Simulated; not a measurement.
# Nd2Ga2, HSE06: a self-consistent calculation at fixed positions

Program: an electronic-structure code (development build), plane waves with its own PAW datasets. The cell matches entry 1522779 of the Crystallography Open Database, at 1.038 times its volume per atom.

## Input

Lengths are in Å, energies in eV and positions fractional. Keys for the starting density, mixing and convergence are left out.

```yaml
crystal:
  lattice:
    - [2.24515727, 5.68503182, 0.0]
    - [2.24515727, -5.68503182, 0.0]
    - [0.0, 0.0, -4.23415905]
  atoms:
    - { symbol: Nd, position: [0.1421, 0.8579, 0.75], spin: 3.0 }
    - { symbol: Nd, position: [0.8579, 0.1421, 0.25], spin: 3.0 }
    - { symbol: Ga, position: [0.4237, 0.5763, 0.75] }
    - { symbol: Ga, position: [0.5763, 0.4237, 0.25] }
kpoints:
  mp_grid: { grid: [3, 3, 3], shift: [0, 0, 0] }
magnetization:
  spin_polarized: true
scf:
  occupations: { method: gaussian, width: 0.1157 }
hamiltonian:
  pseudopotentials: { kind: paw }
  xc: hse06
basis:
  ecutwfc: 420
```

## Result

The hybrid ran on the mesh above. Its free energy and density were then corrected to a 4×4×4 mesh, by adding the change that a PBE run showed between the two meshes.

- Free energy: -22237.2581 eV per cell, -5559.3145 eV per atom (its zero depends on the PAW datasets)
- Valence electrons: 54
- Spin: collinear
- Total spin moment of the cell: about 6.9 μB

Electrons near each atom are the smooth valence density's integral over a sphere (radii in Å: Nd 1.40, Ga 1.40). The spheres may overlap, only waves up to 11 Å⁻¹ are summed, and the values aren't ionic charges. The spin moments are the program's own, from other spheres that don't overlap.

| Atom | Electrons | Spin moment, μB |
|---|---|---|
| Nd 1 | 11.42 | 3.19 |
| Nd 2 | 11.42 | 3.19 |
| Ga 3 | 12.04 | -0.01 |
| Ga 4 | 12.04 | -0.01 |

Long-wave Fourier components of the smooth valence density, as its integral over the cell times exp(-iG·r), in electrons:

| h k l | d, Å | Re | Im |
|---|---|---|---|
| 1 -1 0 | 5.685 | 8.74 | 0.00 |
| 0 1 0 | 4.176 | -7.53 | 0.00 |
| 1 0 0 | 4.176 | -7.53 | 0.00 |
| 1 -1 1 | 3.396 | -1.50 | 0.00 |
| 1 -1 -1 | 3.396 | 1.51 | 0.00 |
| 0 1 1 | 2.973 | -18.3 | 0.00 |
| 0 1 -1 | 2.973 | 18.3 | 0.00 |
| 1 0 1 | 2.973 | 18.3 | 0.00 |
| 1 0 -1 | 2.973 | -18.3 | 0.00 |
| 1 -2 0 | 2.896 | -13.3 | 0.00 |
| 2 -1 0 | 2.896 | -13.3 | 0.00 |
| 2 -2 0 | 2.842 | -17.1 | 0.00 |
| 1 -2 1 | 2.390 | 19.6 | 0.00 |
| 1 -2 -1 | 2.390 | -19.6 | 0.00 |

This state isn't known to be the ground state. A hybrid can settle in a wrong state on a partly filled d or f shell, so these values are doubtful.
